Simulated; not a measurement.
# NdGa2, r2SCAN: a self-consistent calculation at fixed positions

Program: an electronic-structure code (development build), plane waves with its own PAW datasets. The cell is a crystal's, with a point defect. It was generated, and needn't be a real material.

## Input

Lengths are in Å, energies in eV and positions fractional. Keys for the starting density, mixing and convergence are left out.

```yaml
crystal:
  lattice:
    - [4.251004, -0.010437, -0.002283]
    - [2.140602, -6.097719, -0.013912]
    - [0.002296, -0.008875, -4.139662]
  atoms:
    - { symbol: Nd, position: [0.661493, 0.685225, 0.222017] }
    - { symbol: Ga, position: [0.040396, 0.934097, 0.739403] }
    - { symbol: Ga, position: [0.824352, 0.102988, 0.195291] }
kpoints:
  mp_grid: { grid: [5, 3, 4], shift: [0.0, 0.0, 0.0] }
magnetization:
  spin_polarized: false
scf:
  occupations: { method: fermi_dirac }
  lower_state_search: standard
hamiltonian:
  pseudopotentials: { kind: paw }
  xc: r2scan
basis:
  ecutwfc: 500
```

## Result

- Free energy: -14922.1050 eV per cell, -4974.0350 eV per atom (its zero depends on the PAW datasets)
- Energy extrapolated to zero smearing: -14921.8823 eV per cell
- Valence electrons: 40
- k-points at the start of the run: 31
- Spin: not polarised

Electrons near each atom are the smooth valence density's integral over a sphere (radii in Å: Nd 1.40, Ga 1.40). The spheres may overlap, only waves up to 11 Å⁻¹ are summed, and the values aren't ionic charges.

| Atom | Electrons |
|---|---|
| Nd 1 | 11.44 |
| Ga 2 | 12.15 |
| Ga 3 | 12.08 |

Long-wave Fourier components of the smooth valence density, as its integral over the cell times exp(-iG·r), in electrons:

| h k l | d, Å | Re | Im |
|---|---|---|---|
| 0 1 0 | 6.092 | 15.8 | 7.89 |
| 0 0 1 | 4.140 | 4.41 | -8.10 |
| 1 1 0 | 4.020 | 14.7 | -0.83 |
| 1 0 0 | 4.008 | 10.1 | 14.0 |
| 0 1 1 | 3.431 | -1.01 | 3.51 |
| 0 1 -1 | 3.417 | 4.07 | -5.50 |
| 0 2 0 | 3.046 | 3.83 | -6.70 |
| 1 2 0 | 2.944 | 22.5 | 2.00 |
| 1 -1 0 | 2.929 | 11.8 | 4.20 |
| 1 1 1 | 2.887 | -1.36 | 5.05 |
| 1 1 -1 | 2.880 | 4.31 | -4.43 |
| 1 0 -1 | 2.880 | -14.8 | -4.23 |
| 1 0 1 | 2.879 | 15.2 | 11.8 |
| 0 2 1 | 2.458 | -16.8 | 3.07 |

This state isn't known to be the ground state.
